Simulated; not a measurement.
# Zn2P2Yb, PBE +U: a self-consistent calculation at fixed positions

Program: an electronic-structure code (development build), plane waves with its own PAW datasets. The cell is a slab in vacuum. It was generated, and needn't be a real material.

## Input

Lengths are in Å, energies in eV and positions fractional. Keys for the starting density, mixing and convergence are left out.

```yaml
crystal:
  lattice:
    - [9.958394, 0.0, 0.0]
    - [0.022135, 4.108483, 0.0]
    - [0.0, 0.0, 15.108079]
  atoms:
    - { symbol: Zn, position: [0.458472, 0.878422, 0.075227], spin: 0.0 }
    - { symbol: Zn, position: [0.653189, 0.356822, 0.014106], spin: 0.0 }
    - { symbol: P, position: [0.87969, 0.41667, 0.102427], spin: 0.0 }
    - { symbol: P, position: [0.498473, 0.341883, 0.145896], spin: 0.0 }
    - { symbol: Yb, position: [0.17676, 0.350832, 0.12629], spin: 1.0 }
kpoints:
  mp_grid: { grid: [2, 5, 1], shift: [0.5, 0.5, 0.0] }
magnetization:
  spin_polarized: true
scf:
  occupations: { method: fermi_dirac, width: 0.0109 }
hamiltonian:
  pseudopotentials: { kind: paw }
  xc: pbe
  hubbard:
    projectors: all-electron-ortho-atomic
    sites: [{ species: Yb, l: f, u_eff: 2.21 }]
basis:
  ecutwfc: 420
```

## Result

- Free energy: -21940.3121 eV per cell, -4388.0624 eV per atom (its zero depends on the PAW datasets)
- Energy extrapolated to zero smearing: -21940.3115 eV per cell
- Valence electrons: 58
- k-points at the start of the run: 5
- Spin: collinear
- Total spin moment of the cell: about 0.0 μB

Electrons near each atom are the smooth valence density's integral over a sphere (radii in Å: Zn 1.40, P 1.39, Yb 1.40). The spheres may overlap, only waves up to 11 Å⁻¹ are summed, and the values aren't ionic charges. The spin moments are the program's own, from other spheres that don't overlap.

| Atom | Electrons | Spin moment, μB |
|---|---|---|
| Zn 1 | 11.23 | 0.02 |
| Zn 2 | 10.93 | 0.04 |
| P 3 | 3.96 | -0.20 |
| P 4 | 4.37 | 0.04 |
| Yb 5 | 21.95 | 0.01 |

Eigenvalues of the Hubbard occupation matrices (spin up; spin down):

- Yb 5 4f: 0.99 0.99 0.99 1.00 1.00 1.00 1.00; 0.99 0.99 1.00 1.00 1.00 1.00 1.00

Long-wave Fourier components of the smooth valence density, as its integral over the cell times exp(-iG·r), in electrons:

| h k l | d, Å | Re | Im |
|---|---|---|---|
| 0 0 1 | 15.108 | 45.5 | -29.9 |
| 1 0 0 | 9.958 | -8.72 | -10.7 |
| 1 0 1 | 8.315 | -22.1 | -4.89 |
| 1 0 -1 | 8.315 | 3.72 | -5.07 |
| 0 0 2 | 7.554 | 17.2 | -41.5 |
| 1 0 2 | 6.018 | -27.5 | 9.16 |
| 1 0 -2 | 6.018 | 6.88 | 6.91 |
| 0 0 3 | 5.036 | -7.84 | -31.8 |
| 2 0 0 | 4.979 | -3.11 | -16.8 |
| 2 0 1 | 4.729 | -9.56 | -11.1 |
| 2 0 -1 | 4.729 | 5.83 | -15.4 |
| 1 0 3 | 4.494 | -21.8 | 23.7 |
| 1 0 -3 | 4.494 | -0.40 | 15.5 |
| 2 0 2 | 4.157 | -8.83 | -2.71 |

This state isn't known to be the ground state.
